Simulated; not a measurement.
# Se4CdIn2, Hartree-Fock: a self-consistent calculation at fixed positions

Program: an electronic-structure code (development build), plane waves with its own PAW datasets. The cell is a known structure type with other elements put in, then strained and with its atoms displaced. It was generated, and needn't be a real material.

## Input

Lengths are in Å, energies in eV and positions fractional. Keys for the starting density, mixing and convergence are left out.

```yaml
crystal:
  lattice:
    - [0.016656, 6.126238, 0.018648]
    - [6.324425, 0.016656, -0.033291]
    - [3.201414, 3.054153, -5.654711]
  atoms:
    - { symbol: Se, position: [0.340436, 0.372056, 0.743802] }
    - { symbol: Se, position: [0.639791, 0.10603, 0.229154] }
    - { symbol: Se, position: [0.904409, 0.900667, 0.736722] }
    - { symbol: Se, position: [0.106971, 0.630045, 0.270243] }
    - { symbol: Cd, position: [0.515617, 0.504332, 0.991652] }
    - { symbol: In, position: [0.769321, 0.244237, 0.471299] }
    - { symbol: In, position: [0.019892, 0.01897, 0.998819] }
kpoints:
  mp_grid: { grid: [2, 2, 2], shift: [0, 0, 0] }
magnetization:
  spin_polarized: false
scf:
  occupations: { method: fermi_dirac }
hamiltonian:
  pseudopotentials: { kind: paw }
  xc: hf
basis:
  ecutwfc: 420
```

## Result

The hybrid ran on the mesh above. Its free energy and density were then corrected to a 4×4×3 mesh, by adding the change that a PBE run showed between the two meshes.

- Free energy: -41000.4954 eV per cell, -5857.2136 eV per atom (its zero depends on the PAW datasets)
- Valence electrons: 110
- k-points at the start of the run: 8
- Spin: not polarised

Electrons near each atom are the smooth valence density's integral over a sphere (radii in Å: Se 1.40, Cd 1.40, In 1.40). The spheres may overlap, only waves up to 11 Å⁻¹ are summed, and the values aren't ionic charges.

| Atom | Electrons |
|---|---|
| Se 1 | 15.14 |
| Se 2 | 15.17 |
| Se 3 | 15.09 |
| Se 4 | 15.09 |
| Cd 5 | 18.50 |
| In 6 | 11.28 |
| In 7 | 11.57 |

Long-wave Fourier components of the smooth valence density, as its integral over the cell times exp(-iG·r), in electrons:

| h k l | d, Å | Re | Im |
|---|---|---|---|
| 0 0 1 | 5.647 | 15.9 | -0.66 |
| 0 1 1 | 5.543 | -3.43 | 6.08 |
| 0 1 0 | 5.493 | -3.37 | -11.6 |
| 1 0 0 | 5.399 | 0.61 | 8.83 |
| 1 0 1 | 5.371 | -3.46 | -6.47 |
| 1 1 1 | 4.412 | 16.6 | -3.04 |
| 1 -1 0 | 4.388 | 16.3 | 3.48 |
| 1 -1 -1 | 3.485 | 30.7 | -51.2 |
| 1 1 2 | 3.482 | 33.9 | -46.4 |
| 1 1 0 | 3.471 | 30.9 | 42.2 |
| 1 -1 1 | 3.445 | 28.5 | 47.1 |
| 0 1 2 | 3.250 | -8.86 | -14.0 |
| 0 1 -1 | 3.220 | -6.23 | 5.38 |
| 1 0 -1 | 3.216 | -15.9 | -6.11 |

This state isn't known to be the ground state.
